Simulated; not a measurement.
# Ru3Se2Pb2, CAM-B3LYP: a self-consistent calculation at fixed positions

Program: an electronic-structure code (development build), plane waves with its own PAW datasets. The cell is a known structure type with other elements put in, at an estimated volume. It was generated, and needn't be a real material.

## Input

Lengths are in Å, energies in eV and positions fractional. Keys for the starting density, mixing and convergence are left out.

```yaml
crystal:
  lattice:
    - [2.850328, 4.936908, 0.0]
    - [-2.850328, 4.936908, 0.0]
    - [0.0, -3.291272, 4.83318]
  atoms:
    - { symbol: Ru, position: [0.0, 0.0, 0.5] }
    - { symbol: Ru, position: [0.5, 0.0, 0.5] }
    - { symbol: Ru, position: [0.0, 0.5, 0.5] }
    - { symbol: Se, position: [0.2809, 0.2809, 0.8427] }
    - { symbol: Se, position: [0.7191, 0.7191, 0.1573] }
    - { symbol: Pb, position: [0.5, 0.5, 0.5] }
    - { symbol: Pb, position: [0.0, 0.0, 0.0] }
kpoints:
  mp_grid: { grid: [2, 2, 2], shift: [0, 0, 0] }
magnetization:
  spin_polarized: false
scf:
  occupations: { method: gaussian, width: 0.0153 }
hamiltonian:
  pseudopotentials: { kind: paw }
  xc: cam_b3lyp
basis:
  ecutwfc: 420
```

## Result

The hybrid ran on the mesh above. Its free energy and density were then corrected to a 4×4×4 mesh, by adding the change that a BLYP run showed between the two meshes.

- Free energy: -52527.3677 eV per cell, -7503.9097 eV per atom (its zero depends on the PAW datasets)
- Valence electrons: 108
- k-points at the start of the run: 4
- Spin: not polarised

Electrons near each atom are the smooth valence density's integral over a sphere (radii in Å: Ru 1.40, Se 1.40, Pb 1.40). The spheres may overlap, only waves up to 11 Å⁻¹ are summed, and the values aren't ionic charges.

| Atom | Electrons |
|---|---|
| Ru 1 | 15.42 |
| Ru 2 | 15.42 |
| Ru 3 | 15.42 |
| Se 4 | 15.54 |
| Se 5 | 15.54 |
| Pb 6 | 12.08 |
| Pb 7 | 11.95 |

Long-wave Fourier components of the smooth valence density, as its integral over the cell times exp(-iG·r), in electrons:

| h k l | d, Å | Re | Im |
|---|---|---|---|
| 0 0 1 | 4.833 | -24.2 | 0.00 |
| 1 0 0 | 4.673 | 7.67 | 0.00 |
| 0 1 0 | 4.673 | 7.67 | 0.00 |
| 1 1 -1 | 4.673 | 7.67 | 0.00 |
| 1 0 -1 | 4.081 | -16.4 | 0.00 |
| 1 1 0 | 4.081 | -16.4 | 0.00 |
| 0 1 -1 | 4.081 | -16.4 | 0.00 |
| 0 1 1 | 2.922 | 20.3 | 0.00 |
| 1 0 1 | 2.922 | 20.3 | 0.00 |
| 1 1 -2 | 2.922 | 20.3 | 0.00 |
| 1 2 -1 | 2.850 | 25.8 | 0.00 |
| 1 -1 0 | 2.850 | 25.8 | 0.00 |
| 2 1 -1 | 2.850 | 25.8 | 0.00 |
| 0 1 -2 | 2.500 | -7.94 | 0.00 |

This state isn't known to be the ground state.
